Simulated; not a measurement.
# NaCrSe2, a composed functional: a self-consistent calculation at fixed positions

Program: an electronic-structure code (development build), plane waves with its own PAW datasets. The cell is strained, with displaced atoms. It was generated, and needn't be a real material.

## Input

Lengths are in Å, energies in eV and positions fractional. Keys for the starting density, mixing and convergence are left out.

```yaml
crystal:
  lattice:
    - [1.903457, 3.235933, -0.001176]
    - [-1.895859, 3.231547, -0.049416]
    - [0.085341, -2.209033, 6.848942]
  atoms:
    - { symbol: Na, position: [0.498065, 0.538184, 0.514643] }
    - { symbol: Cr, position: [0.98455, 0.998311, 0.020838], spin: 3.0 }
    - { symbol: Se, position: [0.255802, 0.263691, 0.814373] }
    - { symbol: Se, position: [0.708256, 0.761891, 0.177552] }
kpoints:
  mp_grid: { grid: [3, 3, 2], shift: [0, 0, 0] }
magnetization:
  spin_polarized: true
scf:
  occupations: { method: fermi_dirac, width: 0.042 }
hamiltonian:
  pseudopotentials: { kind: paw }
  xc:
    exchange: hjs_pbesol
    correlation: pbesol
    exx: { coeff: 0.311, omega: 0.227 }
basis:
  ecutwfc: 420
```

## Result

The hybrid ran on the mesh above. Its free energy and density were then corrected to a 6×6×3 mesh, by adding the change that a PBEsol run showed between the two meshes.

- Free energy: -15725.7404 eV per cell, -3931.4351 eV per atom (its zero depends on the PAW datasets)
- Valence electrons: 55
- k-points at the start of the run: 10
- Spin: collinear
- Total spin moment of the cell: about 3.0 μB

Electrons near each atom are the smooth valence density's integral over a sphere (radii in Å: Na 1.40, Cr 1.40, Se 1.40). The spheres may overlap, only waves up to 11 Å⁻¹ are summed, and the values aren't ionic charges. The spin moments are the program's own, from other spheres that don't overlap.

| Atom | Electrons | Spin moment, μB |
|---|---|---|
| Na 1 | 8.24 | -0.01 |
| Cr 2 | 13.39 | 2.86 |
| Se 3 | 15.16 | -0.14 |
| Se 4 | 15.32 | -0.10 |

Long-wave Fourier components of the smooth valence density, as the integral over the cell of the density times exp(-iG·r), in electrons:

| h k l | d, Å | Re | Im |
|---|---|---|---|
| 0 0 1 | 6.830 | 16.7 | -0.56 |
| 0 0 2 | 3.415 | 1.10 | -4.65 |
| 1 0 0 | 3.245 | -0.49 | 0.50 |
| 0 1 0 | 3.216 | 3.02 | 1.75 |
| 1 1 -1 | 3.202 | -3.50 | 3.16 |
| 0 1 -1 | 3.144 | -4.24 | 2.54 |
| 1 0 -1 | 3.110 | -5.45 | 0.98 |
| 1 1 0 | 3.070 | -5.98 | -1.20 |
| 1 0 1 | 2.780 | 32.4 | 1.57 |
| 1 1 -2 | 2.754 | 30.3 | 2.62 |
| 0 1 1 | 2.720 | 33.1 | -4.14 |
| 0 1 -2 | 2.595 | -12.8 | 4.56 |
| 1 0 -2 | 2.543 | -10.9 | 0.92 |
| 1 1 1 | 2.519 | -8.19 | 1.16 |

This state isn't known to be the ground state. The atoms' spin moments are those before the correction to the finer mesh.
